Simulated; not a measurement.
# Hg2La2, PBE: a self-consistent calculation at fixed positions

Program: an electronic-structure code (development build), plane waves with its own PAW datasets. The cell is strained, with displaced atoms. It was generated, and needn't be a real material.

## Input

Lengths are in Å, energies in eV and positions fractional. Keys for the starting density, mixing and convergence are left out.

```yaml
crystal:
  lattice:
    - [3.740614, -4.0e-05, -3.734726]
    - [-0.000959, 3.741796, -0.000919]
    - [3.738521, -0.001878, 3.732633]
  atoms:
    - { symbol: Hg, position: [0.990841, 0.031056, 0.983866] }
    - { symbol: Hg, position: [0.513864, 0.930043, 0.524912] }
    - { symbol: La, position: [0.942928, 0.57293, 0.467169] }
    - { symbol: La, position: [0.537899, 0.488165, 0.9212] }
kpoints:
  mp_grid: { grid: [4, 5, 4], shift: [0.5, 0.0, 0.5] }
magnetization:
  spin_polarized: false
scf:
  occupations: { method: fermi_dirac }
  lower_state_search: "off"
hamiltonian:
  pseudopotentials: { kind: paw }
  xc: pbe
basis:
  ecutwfc: 420
```

## Result

- Free energy: -40126.9172 eV per cell, -10031.7293 eV per atom (its zero depends on the PAW datasets)
- Energy extrapolated to zero smearing: -40126.8508 eV per cell
- Valence electrons: 62
- k-points at the start of the run: 40
- Spin: not polarised

Electrons near each atom are the smooth valence density's integral over a sphere (radii in Å: Hg 1.40, La 1.40). The spheres may overlap, only waves up to 11 Å⁻¹ are summed, and the values aren't ionic charges.

| Atom | Electrons |
|---|---|
| Hg 1 | 18.76 |
| Hg 2 | 18.93 |
| La 3 | 8.40 |
| La 4 | 8.42 |

Long-wave Fourier components of the smooth valence density, as its integral over the cell times exp(-iG·r), in electrons:

| h k l | d, Å | Re | Im |
|---|---|---|---|
| 1 0 0 | 5.286 | -0.22 | 6.98 |
| 0 0 1 | 5.283 | -0.63 | 6.46 |
| 0 1 0 | 3.742 | 17.1 | 5.44 |
| 1 0 1 | 3.740 | 18.6 | -5.60 |
| 1 0 -1 | 3.734 | 19.7 | 3.24 |
| 0 1 -1 | 3.054 | 1.16 | -11.7 |
| 1 -1 0 | 3.054 | 2.46 | 5.33 |
| 1 1 0 | 3.054 | 0.66 | -6.35 |
| 0 1 1 | 3.052 | 0.99 | -8.00 |
| 1 -1 1 | 2.646 | 23.6 | 0.05 |
| 1 1 1 | 2.644 | 28.0 | 3.10 |
| 1 1 -1 | 2.644 | 25.8 | -0.07 |
| 2 0 0 | 2.643 | 27.0 | -0.03 |
| 1 -1 -1 | 2.642 | 25.9 | -2.80 |

This state isn't known to be the ground state.
